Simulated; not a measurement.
# HgPd2Cl2, PBEsol: a self-consistent calculation at fixed positions

Program: an electronic-structure code (development build), plane waves with its own PAW datasets. The cell is a known structure type with other elements put in, at an estimated volume. It was generated, and needn't be a real material.

## Input

Lengths are in Å, energies in eV and positions fractional. Keys for the starting density, mixing and convergence are left out.

```yaml
crystal:
  lattice:
    - [4.21427, 4.21427, 0.0]
    - [4.21427, -4.21427, 0.0]
    - [0.0, 0.0, -4.21427]
  atoms:
    - { symbol: Hg, position: [0.0, 0.0, 0.0] }
    - { symbol: Pd, position: [0.25, 0.75, 0.0] }
    - { symbol: Pd, position: [0.75, 0.25, 0.0] }
    - { symbol: Cl, position: [0.25, 0.25, 0.5] }
    - { symbol: Cl, position: [0.75, 0.75, 0.5] }
kpoints:
  mp_grid: { grid: [3, 3, 4], shift: [0.5, 0.5, 0.5] }
magnetization:
  spin_polarized: false
scf:
  occupations: { method: fermi_dirac }
  lower_state_search: "off"
hamiltonian:
  pseudopotentials: { kind: paw }
  xc: pbesol
basis:
  ecutwfc: 420
```

## Result

- Free energy: -29595.0319 eV per cell, -5919.0064 eV per atom (its zero depends on the PAW datasets)
- Energy extrapolated to zero smearing: -29594.9515 eV per cell
- Valence electrons: 70
- k-points at the start of the run: 8
- Spin: not polarised

Electrons near each atom are the smooth valence density's integral over a sphere (radii in Å: Hg 1.40, Pd 1.40, Cl 1.28). The spheres may overlap, only waves up to 11 Å⁻¹ are summed, and the values aren't ionic charges.

| Atom | Electrons |
|---|---|
| Hg 1 | 19.43 |
| Pd 2 | 17.36 |
| Pd 3 | 17.36 |
| Cl 4 | 6.02 |
| Cl 5 | 6.02 |

Long-wave Fourier components of the smooth valence density, as its integral over the cell times exp(-iG·r), in electrons:

| h k l | d, Å | Re | Im |
|---|---|---|---|
| 0 1 0 | 5.960 | 17.5 | 0.00 |
| 1 0 0 | 5.960 | 17.5 | 0.00 |
| 0 0 1 | 4.214 | 33.8 | 0.00 |
| 1 1 0 | 4.214 | 33.8 | 0.00 |
| 1 -1 0 | 4.214 | -2.98 | 0.00 |
| 0 1 1 | 3.441 | 14.0 | 0.00 |
| 0 1 -1 | 3.441 | 14.0 | 0.00 |
| 1 0 1 | 3.441 | 14.0 | 0.00 |
| 1 0 -1 | 3.441 | 14.0 | 0.00 |
| 0 2 0 | 2.980 | -17.6 | 0.00 |
| 1 1 1 | 2.980 | 42.5 | 0.00 |
| 1 1 -1 | 2.980 | 42.5 | 0.00 |
| 1 -1 1 | 2.980 | -17.7 | 0.00 |
| 1 -1 -1 | 2.980 | -17.7 | 0.00 |

This state isn't known to be the ground state.
